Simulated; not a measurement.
# Sm3YN4, revPBE: a self-consistent calculation at fixed positions

Program: an electronic-structure code (development build), plane waves with its own PAW datasets. The cell is a crystal's, with a point defect. It was generated, and needn't be a real material.

## Input

Lengths are in Å, energies in eV and positions fractional. Keys for the starting density, mixing and convergence are left out.

```yaml
crystal:
  lattice:
    - [-5.086957, -0.034384, 0.000556]
    - [-0.000556, -0.03171, 5.291909]
    - [2.577584, 5.095646, 2.613966]
  atoms:
    - { symbol: Sm, position: [0.013982, 0.971538, 0.037882] }
    - { symbol: Sm, position: [0.512025, 0.485284, 0.995738] }
    - { symbol: "Y", position: [0.746031, 0.776099, 0.469656] }
    - { symbol: Sm, position: [0.266717, 0.255174, 0.517612] }
    - { symbol: "N", position: [0.761019, 0.251884, 0.502868] }
    - { symbol: "N", position: [0.28883, 0.709004, 0.541066] }
    - { symbol: "N", position: [0.006376, 0.504064, 0.013982] }
    - { symbol: "N", position: [0.508145, 0.980528, 0.010847] }
kpoints:
  mp_grid: { grid: [4, 4, 4], shift: [0.0, 0.0, 0.5] }
magnetization:
  spin_polarized: false
scf:
  occupations: { method: fermi_dirac, width: 0.0717 }
hamiltonian:
  pseudopotentials: { kind: paw }
  xc: revpbe
basis:
  ecutwfc: 420
```

## Result

- Free energy: -30146.3914 eV per cell, -3768.2989 eV per atom (its zero depends on the PAW datasets)
- Energy extrapolated to zero smearing: -30145.7446 eV per cell
- Valence electrons: 79
- k-points at the start of the run: 32
- Spin: not polarised

Electrons near each atom are the smooth valence density's integral over a sphere (radii in Å: Sm 1.40, Y 1.40, N 1.02). The spheres may overlap, only waves up to 11 Å⁻¹ are summed, and the values aren't ionic charges.

| Atom | Electrons |
|---|---|
| Sm 1 | 13.69 |
| Sm 2 | 13.74 |
| Y 3 | 8.87 |
| Sm 4 | 13.71 |
| N 5 | 4.65 |
| N 6 | 4.75 |
| N 7 | 4.66 |
| N 8 | 4.75 |

Long-wave Fourier components of the smooth valence density, as its integral over the cell times exp(-iG·r), in electrons:

| h k l | d, Å | Re | Im |
|---|---|---|---|
| 0 0 1 | 5.094 | 4.36 | -2.26 |
| 0 1 0 | 4.720 | -0.52 | -2.83 |
| 0 1 1 | 4.673 | 2.12 | 2.77 |
| 1 0 -1 | 4.576 | -1.70 | 7.46 |
| 1 0 0 | 4.527 | -2.21 | -4.10 |
| 1 1 0 | 3.667 | 3.97 | 3.12 |
| 1 -1 -1 | 3.667 | 3.56 | -3.70 |
| 1 1 -1 | 3.002 | 16.7 | -0.51 |
| 1 -1 -2 | 2.978 | 16.6 | -0.23 |
| 1 -1 0 | 2.974 | 17.0 | -0.81 |
| 1 1 1 | 2.951 | 16.8 | -1.01 |
| 0 1 -1 | 2.874 | -1.44 | 7.25 |
| 0 1 2 | 2.842 | -2.58 | -6.21 |
| 1 0 -2 | 2.842 | 3.12 | 0.91 |

This state isn't known to be the ground state.
